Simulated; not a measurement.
# Pd2SbMn, HSE06: a self-consistent calculation at fixed positions

Program: an electronic-structure code (development build), plane waves with its own PAW datasets. The cell is a known structure type with other elements put in, at an estimated volume. It was generated, and needn't be a real material.

## Input

Lengths are in Å, energies in eV and positions fractional. Keys for the starting density, mixing and convergence are left out.

```yaml
crystal:
  lattice:
    - [0.0, 3.23275, 3.23275]
    - [3.23275, 0.0, 3.23275]
    - [3.23275, 3.23275, 0.0]
  atoms:
    - { symbol: Pd, position: [0.5, 0.5, 0.5] }
    - { symbol: Sb, position: [0.75, 0.75, 0.75] }
    - { symbol: Mn, position: [0.25, 0.25, 0.25] }
    - { symbol: Pd, position: [0.0, 0.0, 0.0] }
kpoints:
  mp_grid: { grid: [3, 3, 3], shift: [0, 0, 0] }
magnetization:
  spin_polarized: false
scf:
  occupations: { method: fermi_dirac }
hamiltonian:
  pseudopotentials: { kind: paw }
  xc: hse06
basis:
  ecutwfc: 420
```

## Result

The hybrid ran on the mesh above. Its free energy and density were then corrected to a 5×5×5 mesh, by adding the change that a PBE run showed between the two meshes.

- Free energy: -24335.2509 eV per cell, -6083.8127 eV per atom (its zero depends on the PAW datasets)
- Valence electrons: 66
- k-points at the start of the run: 4
- Spin: not polarised

Electrons near each atom are the smooth valence density's integral over a sphere (radii in Å: Pd 1.40, Sb 1.40, Mn 1.40). The spheres may overlap, only waves up to 11 Å⁻¹ are summed, and the values aren't ionic charges.

| Atom | Electrons |
|---|---|
| Pd 1 | 17.39 |
| Sb 2 | 13.12 |
| Mn 3 | 14.10 |
| Pd 4 | 17.39 |

Long-wave Fourier components of the smooth valence density, as its integral over the cell times exp(-iG·r), in electrons:

| h k l | d, Å | Re | Im |
|---|---|---|---|
| 0 0 1 | 3.733 | 0.00 | -1.26 |
| 0 1 0 | 3.733 | 0.00 | -1.26 |
| 1 0 0 | 3.733 | 0.00 | -1.26 |
| 1 1 1 | 3.733 | 0.00 | 1.26 |
| 0 1 1 | 3.233 | 4.53 | 0.00 |
| 1 0 1 | 3.233 | 4.53 | 0.00 |
| 1 1 0 | 3.233 | 4.53 | 0.00 |
| 0 1 -1 | 2.286 | 33.0 | 0.00 |
| 1 0 -1 | 2.286 | 33.0 | 0.00 |
| 1 1 2 | 2.286 | 33.0 | 0.00 |
| 1 2 1 | 2.286 | 33.0 | 0.00 |
| 1 -1 0 | 2.286 | 33.0 | 0.00 |
| 2 1 1 | 2.286 | 33.0 | 0.00 |
| 0 1 2 | 1.949 | 0.00 | 1.67 |

This state isn't known to be the ground state.
